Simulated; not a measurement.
# Pt2Si2Tm, r2SCAN +U: a self-consistent calculation at fixed positions

Program: an electronic-structure code (development build), plane waves with its own PAW datasets. The cell is a slab in vacuum. It was generated, and needn't be a real material.

## Input

Lengths are in Å, energies in eV and positions fractional. Keys for the starting density, mixing and convergence are left out.

```yaml
crystal:
  lattice:
    - [5.803502, 0.0, 0.0]
    - [1.546623, -3.897294, 0.0]
    - [0.0, 0.0, 15.248606]
  atoms:
    - { symbol: Pt, position: [0.67561, 0.168692, 0.151306] }
    - { symbol: Pt, position: [0.525256, 0.740978, 0.03696] }
    - { symbol: Si, position: [0.339891, 0.33956, 0.068031] }
    - { symbol: Si, position: [0.939256, 0.546194, 0.123374] }
    - { symbol: Tm, position: [0.276, 0.879551, 0.208919], spin: 2.0 }
kpoints:
  mp_grid: { grid: [4, 5, 1], shift: [0.0, 0.0, 0.0] }
magnetization:
  spin_polarized: true
scf:
  occupations: { method: fermi_dirac }
  lower_state_search: full
hamiltonian:
  pseudopotentials: { kind: paw }
  xc: r2scan
  hubbard:
    projectors: all-electron-ortho-atomic
    sites: [{ species: Tm, l: f, u_eff: 3.09 }]
basis:
  ecutwfc: 500
```

## Result

- Free energy: -39274.6648 eV per cell, -7854.9330 eV per atom (its zero depends on the PAW datasets)
- Energy extrapolated to zero smearing: -39274.5943 eV per cell
- Valence electrons: 67
- k-points at the start of the run: 11
- Spin: collinear
- Total spin moment of the cell: about 1.4 μB

Electrons near each atom are the smooth valence density's integral over a sphere (radii in Å: Pt 1.40, Si 1.40, Tm 1.40). The spheres may overlap, only waves up to 11 Å⁻¹ are summed, and the values aren't ionic charges. The spin moments are the program's own, from other spheres that don't overlap.

| Atom | Electrons | Spin moment, μB |
|---|---|---|
| Pt 1 | 17.17 | 0.00 |
| Pt 2 | 17.07 | 0.00 |
| Si 3 | 4.00 | 0.00 |
| Si 4 | 3.38 | 0.00 |
| Tm 5 | 20.77 | 1.40 |

Eigenvalues of the Hubbard occupation matrices (spin up; spin down):

- Tm 5 4f: 1.00 1.00 1.00 1.00 1.00 1.00 1.00; 0.00 0.62 1.00 1.00 1.00 1.00 1.00

Long-wave Fourier components of the smooth valence density, as its integral over the cell times exp(-iG·r), in electrons:

| h k l | d, Å | Re | Im |
|---|---|---|---|
| 0 0 1 | 15.249 | 39.4 | -44.4 |
| 0 0 2 | 7.624 | -6.85 | -39.5 |
| 1 0 0 | 5.394 | -24.1 | -4.64 |
| 1 0 1 | 5.085 | -25.9 | 14.6 |
| 1 0 -1 | 5.085 | -11.4 | -7.19 |
| 0 0 3 | 5.083 | -17.9 | -4.15 |
| 1 0 2 | 4.404 | -5.37 | 25.2 |
| 1 0 -2 | 4.404 | -11.4 | -0.13 |
| 1 1 0 | 3.919 | 13.4 | -15.3 |
| 0 1 0 | 3.897 | 15.9 | 12.7 |
| 0 0 4 | 3.812 | 4.51 | 11.2 |
| 1 1 1 | 3.796 | -4.07 | -22.3 |
| 1 1 -1 | 3.796 | 11.3 | 4.82 |
| 0 1 1 | 3.776 | 9.39 | -7.63 |

This state isn't known to be the ground state. An open f shell has many self-consistent states, and a run often ends in a higher one.
